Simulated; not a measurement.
# Bi4CuS7, r2SCAN: a self-consistent calculation at fixed positions

Program: an electronic-structure code (development build), plane waves with its own PAW datasets. The cell is a known structure type with other elements put in, then strained and with its atoms displaced. It was generated, and needn't be a real material.

## Input

Lengths are in Å, energies in eV and positions fractional. Keys for the starting density, mixing and convergence are left out.

```yaml
crystal:
  lattice:
    - [0.014323, 4.037468, -0.012937]
    - [6.61715, -1.995434, -0.022273]
    - [3.141706, 0.048154, -11.569474]
  atoms:
    - { symbol: Bi, position: [0.118907, 0.250126, 0.068402] }
    - { symbol: Bi, position: [0.885137, 0.761869, 0.929301] }
    - { symbol: Bi, position: [0.335174, 0.647282, 0.33848] }
    - { symbol: Bi, position: [0.680894, 0.358618, 0.657871] }
    - { symbol: Cu, position: [0.994557, 0.007235, 0.498296] }
    - { symbol: S, position: [0.963869, 0.936584, 0.304757] }
    - { symbol: S, position: [0.036062, 0.055928, 0.703369] }
    - { symbol: S, position: [0.248979, 0.511551, 0.853752] }
    - { symbol: S, position: [0.737931, 0.491406, 0.14129] }
    - { symbol: S, position: [0.361566, 0.707574, 0.553031] }
    - { symbol: S, position: [0.64351, 0.296101, 0.455239] }
    - { symbol: S, position: [0.514552, 0.003561, 0.002295] }
kpoints:
  mp_grid: { grid: [5, 3, 2], shift: [0.5, 0.5, 0.0] }
magnetization:
  spin_polarized: false
scf:
  occupations: { method: fermi_dirac }
  lower_state_search: "off"
hamiltonian:
  pseudopotentials: { kind: paw }
  xc: r2scan
basis:
  ecutwfc: 500
```

## Result

- Free energy: -62619.8556 eV per cell, -5218.3213 eV per atom (its zero depends on the PAW datasets)
- Energy extrapolated to zero smearing: -62619.7776 eV per cell
- Valence electrons: 121
- k-points at the start of the run: 16
- Spin: not polarised

Electrons near each atom are the smooth valence density's integral over a sphere (radii in Å: Bi 1.40, Cu 1.40, S 1.32). The spheres may overlap, only waves up to 11 Å⁻¹ are summed, and the values aren't ionic charges.

| Atom | Electrons |
|---|---|
| Bi 1 | 12.60 |
| Bi 2 | 12.59 |
| Bi 3 | 12.57 |
| Bi 4 | 12.59 |
| Cu 5 | 18.06 |
| S 6 | 5.25 |
| S 7 | 5.23 |
| S 8 | 5.21 |
| S 9 | 5.24 |
| S 10 | 5.16 |
| S 11 | 5.22 |
| S 12 | 5.27 |

Long-wave Fourier components of the smooth valence density, as its integral over the cell times exp(-iG·r), in electrons:

| h k l | d, Å | Re | Im |
|---|---|---|---|
| 0 0 1 | 11.556 | -9.81 | 0.23 |
| 0 1 0 | 6.385 | 4.73 | -0.32 |
| 0 1 1 | 6.350 | -3.90 | 0.51 |
| 0 0 2 | 5.778 | 25.5 | 0.13 |
| 0 1 -1 | 5.049 | -15.6 | 0.58 |
| 0 1 2 | 4.997 | -9.82 | -0.21 |
| 1 0 0 | 3.855 | 19.8 | 1.25 |
| 0 0 3 | 3.852 | 6.79 | -0.35 |
| 1 -1 0 | 3.844 | 20.6 | 1.93 |
| 0 1 -2 | 3.809 | 46.0 | -3.18 |
| 0 1 3 | 3.772 | -34.2 | 0.52 |
| 1 0 1 | 3.756 | -10.6 | 0.07 |
| 1 -1 -1 | 3.731 | -13.6 | -0.01 |
| 1 -1 1 | 3.569 | 9.95 | -1.20 |

This state isn't known to be the ground state.
